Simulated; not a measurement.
# IrCd2Na3O6, PBE: a self-consistent calculation at fixed positions

Program: an electronic-structure code (development build), plane waves with its own PAW datasets. The cell is strained, with displaced atoms. It was generated, and needn't be a real material.

## Input

Lengths are in Å, energies in eV and positions fractional. Keys for the starting density, mixing and convergence are left out.

```yaml
crystal:
  lattice:
    - [2.88692, 4.982605, -0.003059]
    - [2.892166, -4.985642, -0.013018]
    - [1.996063, -0.006485, -5.458092]
  atoms:
    - { symbol: Ir, position: [0.994564, 0.990869, 0.003461] }
    - { symbol: Cd, position: [0.659072, 0.339843, 0.997658] }
    - { symbol: Cd, position: [0.338388, 0.674837, 0.002837] }
    - { symbol: Na, position: [0.489678, 0.493652, 0.507308] }
    - { symbol: Na, position: [0.854335, 0.187283, 0.487593] }
    - { symbol: Na, position: [0.168987, 0.83715, 0.49044] }
    - { symbol: O, position: [0.629592, 0.919154, 0.211179] }
    - { symbol: O, position: [0.07394, 0.369465, 0.795446] }
    - { symbol: O, position: [0.371178, 0.068773, 0.781693] }
    - { symbol: O, position: [0.936166, 0.63299, 0.218289] }
    - { symbol: O, position: [0.786502, 0.77388, 0.797796] }
    - { symbol: O, position: [0.220507, 0.217032, 0.209007] }
kpoints:
  mp_grid: { grid: [4, 4, 4], shift: [0.5, 0.0, 0.0] }
magnetization:
  spin_polarized: false
scf:
  occupations: { method: fermi_dirac }
  lower_state_search: "off"
hamiltonian:
  pseudopotentials: { kind: paw }
  xc: pbe
basis:
  ecutwfc: 420
```

## Result

- Free energy: -36307.3181 eV per cell, -3025.6098 eV per atom (its zero depends on the PAW datasets)
- Energy extrapolated to zero smearing: -36307.1950 eV per cell
- Valence electrons: 120
- k-points at the start of the run: 32
- Spin: not polarised

Electrons near each atom are the smooth valence density's integral over a sphere (radii in Å: Ir 1.40, Cd 1.40, Na 1.40, O 0.95). The spheres may overlap, only waves up to 11 Å⁻¹ are summed, and the values aren't ionic charges.

| Atom | Electrons |
|---|---|
| Ir 1 | 16.15 |
| Cd 2 | 18.73 |
| Cd 3 | 18.75 |
| Na 4 | 8.39 |
| Na 5 | 8.35 |
| Na 6 | 8.41 |
| O 7 | 5.61 |
| O 8 | 5.59 |
| O 9 | 5.59 |
| O 10 | 5.61 |
| O 11 | 5.63 |
| O 12 | 5.62 |

Long-wave Fourier components of the smooth valence density, as its integral over the cell times exp(-iG·r), in electrons:

| h k l | d, Å | Re | Im |
|---|---|---|---|
| 0 0 1 | 5.452 | 33.2 | -1.21 |
| 1 -1 0 | 4.984 | 2.21 | -1.37 |
| 0 1 0 | 4.764 | 0.26 | 1.13 |
| 1 0 0 | 4.762 | 0.82 | -1.19 |
| 0 1 1 | 4.295 | 0.75 | 1.23 |
| 1 0 1 | 4.288 | -2.56 | 0.24 |
| 1 -1 -1 | 3.682 | -2.36 | -1.04 |
| 1 -1 1 | 3.675 | -0.55 | -0.26 |
| 1 0 -1 | 3.146 | -5.63 | 2.44 |
| 0 1 -1 | 3.144 | -4.55 | 3.02 |
| 1 1 1 | 2.853 | 12.7 | 0.32 |
| 1 -2 0 | 2.833 | 14.0 | 0.73 |
| 2 -1 0 | 2.833 | 14.3 | 1.98 |
| 0 1 2 | 2.756 | -6.29 | 0.34 |

This state isn't known to be the ground state.
